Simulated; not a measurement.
# Br8Na6Ti, PBE: a self-consistent calculation at fixed positions

Program: an electronic-structure code (development build), plane waves with its own PAW datasets. The cell is a known structure type with other elements put in, then strained and with its atoms displaced. It was generated, and needn't be a real material.

## Input

Lengths are in Å, energies in eV and positions fractional. Keys for the starting density, mixing and convergence are left out.

```yaml
crystal:
  lattice:
    - [-0.067543, 5.751793, 6.090079]
    - [5.682691, -0.238892, 6.261428]
    - [5.520847, 5.761299, -0.077048]
  atoms:
    - { symbol: Br, position: [0.236787, 0.301297, 0.21035] }
    - { symbol: Br, position: [0.722747, 0.735946, 0.778001] }
    - { symbol: Na, position: [0.462362, 0.007474, 0.042919] }
    - { symbol: Na, position: [0.474678, 0.993238, 0.540013] }
    - { symbol: Na, position: [0.979806, 0.531246, 0.488976] }
    - { symbol: Na, position: [0.990507, 0.508644, 0.954831] }
    - { symbol: Na, position: [0.486134, 0.514801, 0.995402] }
    - { symbol: Na, position: [0.030362, 0.994316, 0.482172] }
    - { symbol: Br, position: [0.750259, 0.2489, 0.254295] }
    - { symbol: Br, position: [0.213893, 0.777505, 0.240791] }
    - { symbol: Br, position: [0.280635, 0.688343, 0.814427] }
    - { symbol: Br, position: [0.776633, 0.207267, 0.762753] }
    - { symbol: Br, position: [0.21539, 0.221847, 0.768419] }
    - { symbol: Br, position: [0.750216, 0.762516, 0.242338] }
    - { symbol: Ti, position: [0.007376, 0.014653, 0.961895] }
kpoints:
  mp_grid: { grid: [3, 3, 3], shift: [0.0, 0.0, 0.5] }
magnetization:
  spin_polarized: false
scf:
  occupations: { method: fermi_dirac }
  lower_state_search: "off"
hamiltonian:
  pseudopotentials: { kind: paw }
  xc: pbe
basis:
  ecutwfc: 420
```

## Result

- Free energy: -33702.8211 eV per cell, -2246.8547 eV per atom (its zero depends on the PAW datasets)
- Energy extrapolated to zero smearing: -33702.6334 eV per cell
- Valence electrons: 122
- k-points at the start of the run: 14
- Spin: not polarised

Electrons near each atom are the smooth valence density's integral over a sphere (radii in Å: Br 1.40, Na 1.40, Ti 1.40). The spheres may overlap, only waves up to 11 Å⁻¹ are summed, and the values aren't ionic charges.

| Atom | Electrons |
|---|---|
| Br 1 | 6.14 |
| Br 2 | 6.16 |
| Na 3 | 8.27 |
| Na 4 | 8.27 |
| Na 5 | 8.26 |
| Na 6 | 8.31 |
| Na 7 | 8.53 |
| Na 8 | 8.27 |
| Br 9 | 6.07 |
| Br 10 | 6.14 |
| Br 11 | 6.18 |
| Br 12 | 6.14 |
| Br 13 | 6.18 |
| Br 14 | 6.10 |
| Ti 15 | 10.62 |

Long-wave Fourier components of the smooth valence density, as its integral over the cell times exp(-iG·r), in electrons:

| h k l | d, Å | Re | Im |
|---|---|---|---|
| 0 1 0 | 7.026 | 10.2 | 2.18 |
| 1 0 0 | 6.774 | 12.6 | -4.09 |
| 0 0 1 | 6.762 | 16.5 | 2.81 |
| 1 1 1 | 6.657 | 14.7 | -0.31 |
| 1 1 0 | 6.210 | -5.04 | -5.19 |
| 1 0 1 | 5.869 | -6.56 | -2.26 |
| 0 1 1 | 5.632 | -6.15 | -1.14 |
| 0 1 -1 | 4.355 | -7.54 | -0.61 |
| 1 2 1 | 4.203 | -5.74 | 2.86 |
| 2 1 1 | 4.181 | -4.91 | -3.05 |
| 1 -1 0 | 4.146 | -4.20 | -0.65 |
| 1 0 -1 | 4.141 | -5.81 | -4.64 |
| 1 1 2 | 3.986 | -3.80 | 7.80 |
| 1 2 0 | 3.764 | 8.71 | -8.45 |

This state isn't known to be the ground state.
